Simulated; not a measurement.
# CuNd3S, PBE: a self-consistent calculation at fixed positions

Program: an electronic-structure code (development build), plane waves with its own PAW datasets. The cell is a known structure type with other elements put in, at an estimated volume. It was generated, and needn't be a real material.

## Input

Lengths are in Å, energies in eV and positions fractional. Keys for the starting density, mixing and convergence are left out.

```yaml
crystal:
  lattice:
    - [4.996705, 0.0, 0.0]
    - [0.0, 4.996705, 0.0]
    - [0.0, 0.0, 4.996705]
  atoms:
    - { symbol: Cu, position: [0.0, 0.0, 0.0] }
    - { symbol: Nd, position: [0.5, 0.5, 0.0] }
    - { symbol: Nd, position: [0.0, 0.5, 0.5] }
    - { symbol: Nd, position: [0.5, 0.0, 0.5] }
    - { symbol: S, position: [0.5, 0.5, 0.5] }
kpoints:
  mp_grid: { grid: [4, 4, 4], shift: [0.5, 0.5, 0.5] }
magnetization:
  spin_polarized: false
scf:
  occupations: { method: gaussian, width: 0.0149 }
  lower_state_search: "off"
hamiltonian:
  pseudopotentials: { kind: paw }
  xc: pbe
basis:
  ecutwfc: 420
```

## Result

- Free energy: -29516.4978 eV per cell, -5903.2996 eV per atom (its zero depends on the PAW datasets)
- Energy extrapolated to zero smearing: -29516.4882 eV per cell
- Valence electrons: 67
- k-points at the start of the run: 4
- Spin: not polarised

Electrons near each atom are the smooth valence density's integral over a sphere (radii in Å: Cu 1.40, Nd 1.40, S 1.32). The spheres may overlap, only waves up to 11 Å⁻¹ are summed, and the values aren't ionic charges.

| Atom | Electrons |
|---|---|
| Cu 1 | 18.14 |
| Nd 2 | 11.77 |
| Nd 3 | 11.77 |
| Nd 4 | 11.77 |
| S 5 | 6.14 |

Long-wave Fourier components of the smooth valence density, as its integral over the cell times exp(-iG·r), in electrons:

| h k l | d, Å | Re | Im |
|---|---|---|---|
| 0 0 1 | 4.997 | 2.32 | 0.00 |
| 0 1 0 | 4.997 | 2.32 | 0.00 |
| 1 0 0 | 4.997 | 2.32 | 0.00 |
| 0 1 1 | 3.533 | 11.2 | 0.00 |
| 0 1 -1 | 3.533 | 11.2 | 0.00 |
| 1 0 1 | 3.533 | 11.2 | 0.00 |
| 1 0 -1 | 3.533 | 11.2 | 0.00 |
| 1 1 0 | 3.533 | 11.2 | 0.00 |
| 1 -1 0 | 3.533 | 11.2 | 0.00 |
| 1 1 1 | 2.885 | 30.4 | 0.00 |
| 1 1 -1 | 2.885 | 30.4 | 0.00 |
| 1 -1 1 | 2.885 | 30.4 | 0.00 |
| 1 -1 -1 | 2.885 | 30.4 | 0.00 |
| 0 0 2 | 2.498 | 29.9 | 0.00 |

A later search on this cell and these settings reached a state 3.9 meV per atom lower, so the state above isn't the ground state.
